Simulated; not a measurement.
# O2Cs2Mn2, a composed functional: a self-consistent calculation at fixed positions

Program: an electronic-structure code (development build), plane waves with its own PAW datasets. The cell is a known structure type with other elements put in, at an estimated volume. It was generated, and needn't be a real material.

## Input

Lengths are in Å, energies in eV and positions fractional. Keys for the starting density, mixing and convergence are left out.

```yaml
crystal:
  lattice:
    - [-5.05964, 0.0, 0.0]
    - [0.0, 0.0, 5.868426]
    - [0.0, 5.092468, 2.934213]
  atoms:
    - { symbol: O, position: [0.75, 0.1337, 0.7342] }
    - { symbol: O, position: [0.25, 0.8679, 0.2658] }
    - { symbol: Cs, position: [0.75, 0.6725, 0.655] }
    - { symbol: Cs, position: [0.25, 0.3275, 0.345] }
    - { symbol: Mn, position: [0.0, 0.0062, 0.0], spin: 4.5 }
    - { symbol: Mn, position: [0.5, 0.0062, 0.0], spin: -4.5 }
kpoints:
  mp_grid: { grid: [4, 4, 4], shift: [0, 0, 0] }
magnetization:
  spin_polarized: true
scf:
  occupations: { method: fermi_dirac }
hamiltonian:
  pseudopotentials: { kind: paw }
  xc: { preset: r2scan0, exx: 0.315 }
basis:
  ecutwfc: 500
```

## Result

- Free energy: -20314.8414 eV per cell, -3385.8069 eV per atom (its zero depends on the PAW datasets)
- Energy extrapolated to zero smearing: -20314.8412 eV per cell
- Valence electrons: 60
- k-points at the start of the run: 24
- Spin: collinear
- Total spin moment of the cell: about 0.0 μB

Electrons near each atom are the smooth valence density's integral over a sphere (radii in Å: O 0.95, Cs 1.40, Mn 1.40). The spheres may overlap, only waves up to 11 Å⁻¹ are summed, and the values aren't ionic charges. The spin moments are the program's own, from other spheres that don't overlap.

| Atom | Electrons | Spin moment, μB |
|---|---|---|
| O 1 | 5.78 | 0.00 |
| O 2 | 5.78 | 0.00 |
| Cs 3 | 6.71 | 0.00 |
| Cs 4 | 6.71 | 0.00 |
| Mn 5 | 14.89 | 3.44 |
| Mn 6 | 14.89 | -3.44 |

Long-wave Fourier components of the smooth valence density, as its integral over the cell times exp(-iG·r), in electrons:

| h k l | d, Å | Re | Im |
|---|---|---|---|
| 0 0 1 | 5.093 | 18.0 | 0.00 |
| 0 1 0 | 5.085 | 27.9 | -1.06 |
| 0 1 1 | 5.085 | 27.9 | -1.06 |
| 1 0 1 | 3.589 | -16.8 | 0.00 |
| 1 0 -1 | 3.589 | 16.8 | 0.00 |
| 1 1 0 | 3.587 | 0.30 | -0.03 |
| 1 1 1 | 3.587 | -0.30 | 0.03 |
| 1 -1 0 | 3.587 | -0.30 | -0.03 |
| 1 -1 -1 | 3.587 | 0.30 | 0.03 |
| 0 1 2 | 2.939 | 18.8 | -0.77 |
| 0 1 -1 | 2.939 | 18.8 | -0.77 |
| 0 2 1 | 2.934 | 35.0 | -1.68 |
| 0 0 2 | 2.546 | 9.20 | 0.00 |
| 0 2 0 | 2.542 | 15.5 | -1.43 |

This state isn't known to be the ground state.
